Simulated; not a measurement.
# Rb4Se6B2, r2SCAN: a self-consistent calculation at fixed positions

Program: an electronic-structure code (development build), plane waves with its own PAW datasets. The cell is a known structure type with other elements put in, then strained and with its atoms displaced. It was generated, and needn't be a real material.

## Input

Lengths are in Å, energies in eV and positions fractional. Keys for the starting density, mixing and convergence are left out.

```yaml
crystal:
  lattice:
    - [-0.054471, 7.039593, -0.026643]
    - [6.834163, -3.572291, 0.020734]
    - [-1.197106, 3.558997, -7.970592]
  atoms:
    - { symbol: Rb, position: [0.578469, 0.805862, 0.640239] }
    - { symbol: Rb, position: [0.423168, 0.200847, 0.366416] }
    - { symbol: Rb, position: [0.802497, 0.419408, 0.812713] }
    - { symbol: Rb, position: [0.19032, 0.574985, 0.19493] }
    - { symbol: Se, position: [0.112786, 0.837287, 0.61487] }
    - { symbol: Se, position: [0.889208, 0.171121, 0.390543] }
    - { symbol: Se, position: [0.297818, 0.355674, 0.773234] }
    - { symbol: Se, position: [0.714445, 0.652574, 0.221129] }
    - { symbol: Se, position: [0.239739, 0.006929, 0.000422] }
    - { symbol: Se, position: [0.764185, 0.005603, 0.005818] }
    - { symbol: B, position: [0.114626, 0.056699, 0.822963] }
    - { symbol: B, position: [0.88475, 0.943958, 0.180731] }
kpoints:
  mp_grid: { grid: [3, 3, 3], shift: [0.5, 0.5, 0.0] }
magnetization:
  spin_polarized: false
scf:
  occupations: { method: methfessel_paxton, width: 0.108 }
  lower_state_search: "off"
hamiltonian:
  pseudopotentials: { kind: paw }
  xc: r2scan
basis:
  ecutwfc: 500
```

## Result

- Free energy: -46302.2671 eV per cell, -3858.5223 eV per atom (its zero depends on the PAW datasets)
- Energy extrapolated to zero smearing: -46302.2634 eV per cell
- Valence electrons: 138
- k-points at the start of the run: 14
- Spin: not polarised

Electrons near each atom are the smooth valence density's integral over a sphere (radii in Å: Rb 1.40, Se 1.40, B 1.15). The spheres may overlap, only waves up to 11 Å⁻¹ are summed, and the values aren't ionic charges.

| Atom | Electrons |
|---|---|
| Rb 1 | 7.46 |
| Rb 2 | 7.46 |
| Rb 3 | 7.45 |
| Rb 4 | 7.45 |
| Se 5 | 15.04 |
| Se 6 | 15.02 |
| Se 7 | 15.03 |
| Se 8 | 15.07 |
| Se 9 | 14.97 |
| Se 10 | 14.97 |
| B 11 | 2.58 |
| B 12 | 2.59 |

Long-wave Fourier components of the smooth valence density, as its integral over the cell times exp(-iG·r), in electrons:

| h k l | d, Å | Re | Im |
|---|---|---|---|
| 0 0 1 | 7.956 | 9.72 | -0.05 |
| 0 1 0 | 6.733 | 22.9 | -1.43 |
| 1 -1 1 | 5.992 | 15.5 | 0.00 |
| 1 0 0 | 5.901 | 12.7 | 0.31 |
| 1 -1 0 | 5.693 | 20.0 | -0.37 |
| 1 0 1 | 5.663 | 21.0 | -0.63 |
| 0 1 -1 | 5.556 | 5.09 | 0.08 |
| 0 1 1 | 4.804 | 13.0 | -0.19 |
| 1 -1 2 | 4.209 | -27.7 | -1.03 |
| 1 0 -1 | 4.158 | -29.1 | 1.87 |
| 0 0 2 | 3.978 | -6.61 | -1.48 |
| 1 0 2 | 3.915 | 0.66 | 0.28 |
| 1 -1 -1 | 3.909 | -0.58 | -0.80 |
| 1 -2 1 | 3.817 | 3.86 | 0.10 |

This state isn't known to be the ground state.
